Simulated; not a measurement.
# V4Sn2O4, a composed functional: a self-consistent calculation at fixed positions

Program: an electronic-structure code (development build), plane waves with its own PAW datasets. The cell is a known structure type with other elements put in, at an estimated volume. It was generated, and needn't be a real material.

## Input

Lengths are in Å, energies in eV and positions fractional. Keys for the starting density, mixing and convergence are left out.

```yaml
crystal:
  lattice:
    - [4.06835358, 4.10145435, 0.0]
    - [4.06835358, -4.10145435, 0.0]
    - [4.03040325, 0.0, -4.37979924]
  atoms:
    - { symbol: V, position: [0.0, 0.0, 0.0] }
    - { symbol: V, position: [0.0, 0.0, 0.5] }
    - { symbol: Sn, position: [0.3725, 0.6275, 0.75] }
    - { symbol: Sn, position: [0.6275, 0.3725, 0.25] }
    - { symbol: O, position: [0.3541, 0.9875, 0.7899] }
    - { symbol: O, position: [0.0125, 0.6459, 0.7101] }
    - { symbol: O, position: [0.6459, 0.0125, 0.2101] }
    - { symbol: O, position: [0.9875, 0.3541, 0.2899] }
    - { symbol: V, position: [0.5, 0.0, 0.0] }
    - { symbol: V, position: [0.0, 0.5, 0.5] }
kpoints:
  mp_grid: { grid: [4, 4, 4], shift: [0.5, 0.5, 0.5] }
magnetization:
  spin_polarized: false
scf:
  occupations: { method: fermi_dirac }
  lower_state_search: "off"
hamiltonian:
  pseudopotentials: { kind: paw }
  xc: { exchange: slater, correlation: pbe }
basis:
  ecutwfc: 420
```

## Result

- Free energy: -25177.6144 eV per cell, -2517.7614 eV per atom (its zero depends on the PAW datasets)
- Energy extrapolated to zero smearing: -25177.3977 eV per cell
- Valence electrons: 104
- k-points at the start of the run: 20
- Spin: not polarised

Electrons near each atom are the smooth valence density's integral over a sphere (radii in Å: V 1.40, Sn 1.40, O 0.95). The spheres may overlap, only waves up to 11 Å⁻¹ are summed, and the values aren't ionic charges.

| Atom | Electrons |
|---|---|
| V 1 | 12.71 |
| V 2 | 12.71 |
| Sn 3 | 12.17 |
| Sn 4 | 12.17 |
| O 5 | 5.72 |
| O 6 | 5.72 |
| O 7 | 5.72 |
| O 8 | 5.72 |
| V 9 | 12.74 |
| V 10 | 12.74 |

Long-wave Fourier components of the smooth valence density, as its integral over the cell times exp(-iG·r), in electrons:

| h k l | d, Å | Re | Im |
|---|---|---|---|
| 0 1 0 | 4.836 | 10.2 | 0.00 |
| 1 0 0 | 4.836 | 10.2 | 0.00 |
| 1 0 1 | 4.809 | -1.00 | 0.00 |
| 0 1 1 | 4.809 | 1.00 | 0.00 |
| 1 -1 0 | 4.101 | -13.9 | 0.00 |
| 1 -1 1 | 2.994 | -3.79 | 0.00 |
| 1 -1 -1 | 2.994 | 3.79 | 0.00 |
| 1 1 0 | 2.994 | 6.70 | 0.00 |
| 1 1 2 | 2.968 | -1.03 | 0.00 |
| 0 2 1 | 2.888 | 25.0 | 0.00 |
| 2 0 1 | 2.888 | -25.0 | 0.00 |
| 0 1 -1 | 2.612 | 34.8 | 0.00 |
| 1 0 -1 | 2.612 | -34.8 | 0.00 |
| 0 1 2 | 2.599 | 24.5 | 0.00 |

This state isn't known to be the ground state.
